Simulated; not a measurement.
# MnCl2, PBEsol with spin-orbit coupling: a self-consistent calculation at fixed positions

Program: an electronic-structure code (development build), plane waves with its own PAW datasets. The cell is strained, with displaced atoms. It was generated, and needn't be a real material.

## Input

Lengths are in Å, energies in eV and positions fractional. Keys for the starting density, mixing and convergence are left out.

```yaml
crystal:
  lattice:
    - [3.683544, -0.01374, -0.014094]
    - [-1.853671, 3.242526, -0.027662]
    - [-0.014334, -2.220418, 5.948235]
  atoms:
    - { symbol: Mn, position: [0.053338, 0.026352, 0.023294], spin: 4.5, spin_axis: [-0.00226, -0.34972, 0.93685] }
    - { symbol: Cl, position: [0.259568, 0.441739, 0.777356] }
    - { symbol: Cl, position: [0.751775, 0.463994, 0.243453] }
kpoints:
  mp_grid: { grid: [6, 6, 3], shift: [0.5, 0.5, 0.5] }
magnetization:
  noncollinear: true
  spin_orbit: true
scf:
  occupations: { method: gaussian, width: 0.1154 }
hamiltonian:
  pseudopotentials: { kind: paw_fr }
  xc: pbesol
basis:
  ecutwfc: 420
```

## Result

- Free energy: -5993.3929 eV per cell, -1997.7976 eV per atom (its zero depends on the PAW datasets)
- Energy extrapolated to zero smearing: -5993.3929 eV per cell
- Valence electrons: 29
- k-points at the start of the run: 108
- Spin: spinor wavefunctions
- Total spin moment of the cell: about (0.0, -1.8, 4.7) μB

Electrons near each atom are the smooth valence density's integral over a sphere (radii in Å: Mn 1.40, Cl 1.28). The spheres may overlap, only waves up to 11 Å⁻¹ are summed, and the values aren't ionic charges. The spin moments are the program's own, under a smooth weight round each atom that overlaps its neighbours', so an atom can show some of a neighbour's spin and they needn't add up to the total.

| Atom | Electrons | Spin moment (x, y, z), μB |
|---|---|---|
| Mn 1 | 13.96 | -0.01, -1.46, 3.90 |
| Cl 2 | 6.21 | 0.00, -0.06, 0.15 |
| Cl 3 | 6.25 | 0.00, -0.06, 0.17 |

Long-wave Fourier components of the smooth valence density, as the integral over the cell of the density times exp(-iG·r), in electrons:

| h k l | d, Å | Re | Im |
|---|---|---|---|
| 0 0 1 | 5.924 | 14.3 | -1.98 |
| 0 1 -1 | 3.195 | 9.37 | -0.70 |
| 1 -1 0 | 3.158 | 11.1 | -2.01 |
| 1 0 0 | 3.131 | 9.73 | -3.46 |
| 1 -1 1 | 3.024 | 3.45 | -0.53 |
| 1 0 -1 | 3.020 | 3.11 | -2.18 |
| 0 1 0 | 3.019 | 3.45 | -3.81 |
| 0 0 2 | 2.962 | 3.22 | -2.10 |
| 0 1 -2 | 2.642 | 14.4 | 3.46 |
| 1 -1 -1 | 2.598 | 14.7 | -1.66 |
| 1 0 1 | 2.571 | 13.6 | -4.87 |
| 1 0 -2 | 2.395 | 7.92 | -0.49 |
| 1 -1 2 | 2.388 | 6.59 | -3.27 |
| 0 1 1 | 2.367 | 8.11 | -2.79 |

This state isn't known to be the ground state.
